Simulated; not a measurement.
# O6LaNbBa2, r2SCAN: a self-consistent calculation at fixed positions

Program: an electronic-structure code (development build), plane waves with its own PAW datasets. The cell is a known structure type with other elements put in, at an estimated volume. It was generated, and needn't be a real material.

## Input

Lengths are in Å, energies in eV and positions fractional. Keys for the starting density, mixing and convergence are left out.

```yaml
crystal:
  lattice:
    - [3.044769, 3.037874, 4.290907]
    - [3.044769, -3.037874, 4.290907]
    - [3.064849, 3.037874, -4.290907]
  atoms:
    - { symbol: O, position: [0.292, 0.953, 0.193] }
    - { symbol: O, position: [0.24, 0.515, 0.807] }
    - { symbol: O, position: [0.708, 0.047, 0.807] }
    - { symbol: O, position: [0.76, 0.485, 0.193] }
    - { symbol: La, position: [0.0, 0.5, 0.5] }
    - { symbol: O, position: [0.276, 0.547, 0.271] }
    - { symbol: O, position: [0.724, 0.453, 0.729] }
    - { symbol: Nb, position: [0.5, 0.5, 0.0] }
    - { symbol: Ba, position: [0.7509, 0.9981, 0.2472] }
    - { symbol: Ba, position: [0.2491, 0.0019, 0.7528] }
kpoints:
  mp_grid: { grid: [4, 4, 4], shift: [0.0, 0.0, 0.0] }
magnetization:
  spin_polarized: false
scf:
  occupations: { method: fermi_dirac }
  lower_state_search: "off"
hamiltonian:
  pseudopotentials: { kind: paw }
  xc: r2scan
basis:
  ecutwfc: 500
```

## Result

- Free energy: -26185.8140 eV per cell, -2618.5814 eV per atom (its zero depends on the PAW datasets)
- Energy extrapolated to zero smearing: -26185.8140 eV per cell
- Valence electrons: 80
- k-points at the start of the run: 24
- Spin: not polarised

Electrons near each atom are the smooth valence density's integral over a sphere (radii in Å: O 0.95, La 1.40, Nb 1.40, Ba 1.40). The spheres may overlap, only waves up to 11 Å⁻¹ are summed, and the values aren't ionic charges.

| Atom | Electrons |
|---|---|
| O 1 | 5.76 |
| O 2 | 5.76 |
| O 3 | 5.76 |
| O 4 | 5.76 |
| La 5 | 8.37 |
| O 6 | 5.77 |
| O 7 | 5.77 |
| Nb 8 | 12.26 |
| Ba 9 | 7.34 |
| Ba 10 | 7.34 |

Long-wave Fourier components of the smooth valence density, as its integral over the cell times exp(-iG·r), in electrons:

| h k l | d, Å | Re | Im |
|---|---|---|---|
| 0 0 1 | 4.983 | 9.02 | 0.00 |
| 1 1 0 | 4.972 | 7.99 | 0.00 |
| 1 0 0 | 4.959 | -6.36 | 0.00 |
| 0 1 -1 | 4.959 | -6.36 | 0.00 |
| 0 1 0 | 4.308 | -14.9 | 0.00 |
| 1 0 1 | 4.308 | -14.9 | 0.00 |
| 1 1 -1 | 4.291 | 14.3 | 0.00 |
| 1 1 1 | 3.055 | 8.45 | 0.00 |
| 1 0 -1 | 3.043 | -9.53 | 0.00 |
| 0 1 -2 | 3.043 | -9.53 | 0.00 |
| 1 -1 1 | 3.038 | 8.93 | 0.00 |
| 2 1 0 | 3.038 | -10.1 | 0.00 |
| 1 2 -1 | 3.038 | -10.1 | 0.00 |
| 0 1 1 | 2.603 | 2.53 | 0.00 |

This state isn't known to be the ground state.
